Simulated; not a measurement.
# V2Zr2Si2, HSE06: a self-consistent calculation at fixed positions

Program: an electronic-structure code (development build), plane waves with its own PAW datasets. The cell matches entry 9008332 of the Crystallography Open Database, at 1.026 times its volume per atom.

## Input

Lengths are in Å, energies in eV and positions fractional. Keys for the starting density, mixing and convergence are left out.

```yaml
crystal:
  lattice:
    - [3.72686, 0.0, 0.0]
    - [0.0, 3.72686, 0.0]
    - [0.0, 0.0, 7.274185]
  atoms:
    - { symbol: V, position: [0.0, 0.0, 0.0] }
    - { symbol: V, position: [0.5, 0.5, 0.0] }
    - { symbol: Zr, position: [0.5, 0.0, 0.64] }
    - { symbol: Zr, position: [0.0, 0.5, 0.36] }
    - { symbol: Si, position: [0.5, 0.0, 0.255] }
    - { symbol: Si, position: [0.0, 0.5, 0.745] }
kpoints:
  mp_grid: { grid: [3, 3, 2], shift: [0, 0, 0] }
magnetization:
  spin_polarized: false
scf:
  occupations: { method: fermi_dirac }
hamiltonian:
  pseudopotentials: { kind: paw }
  xc: hse06
basis:
  ecutwfc: 420
```

## Result

The hybrid ran on the mesh above. Its free energy and density were then corrected to a 5×5×3 mesh, by adding the change that a PBE run showed between the two meshes.

- Free energy: -15471.5280 eV per cell, -2578.5880 eV per atom (its zero depends on the PAW datasets)
- Valence electrons: 58
- k-points at the start of the run: 6
- Spin: not polarised

Electrons near each atom are the smooth valence density's integral over a sphere (radii in Å: V 1.40, Zr 1.40, Si 1.40). The spheres may overlap, only waves up to 11 Å⁻¹ are summed, and the values aren't ionic charges.

| Atom | Electrons |
|---|---|
| V 1 | 12.27 |
| V 2 | 12.27 |
| Zr 3 | 10.01 |
| Zr 4 | 10.01 |
| Si 5 | 3.70 |
| Si 6 | 3.70 |

Long-wave Fourier components of the smooth valence density, as its integral over the cell times exp(-iG·r), in electrons:

| h k l | d, Å | Re | Im |
|---|---|---|---|
| 0 0 1 | 7.274 | 10.3 | 0.00 |
| 0 0 2 | 3.637 | 12.8 | 0.00 |
| 0 1 1 | 3.317 | 0.00 | 7.29 |
| 0 1 -1 | 3.317 | 0.00 | -7.29 |
| 1 0 1 | 3.317 | 0.00 | -7.29 |
| 1 0 -1 | 3.317 | 0.00 | 7.29 |
| 1 1 0 | 2.635 | 3.60 | 0.00 |
| 1 -1 0 | 2.635 | 3.60 | 0.00 |
| 0 1 2 | 2.603 | 0.00 | -9.40 |
| 0 1 -2 | 2.603 | 0.00 | 9.40 |
| 1 0 2 | 2.603 | 0.00 | 9.40 |
| 1 0 -2 | 2.603 | 0.00 | -9.40 |
| 1 1 1 | 2.478 | 19.8 | 0.00 |
| 1 1 -1 | 2.478 | 19.8 | 0.00 |

This state isn't known to be the ground state.
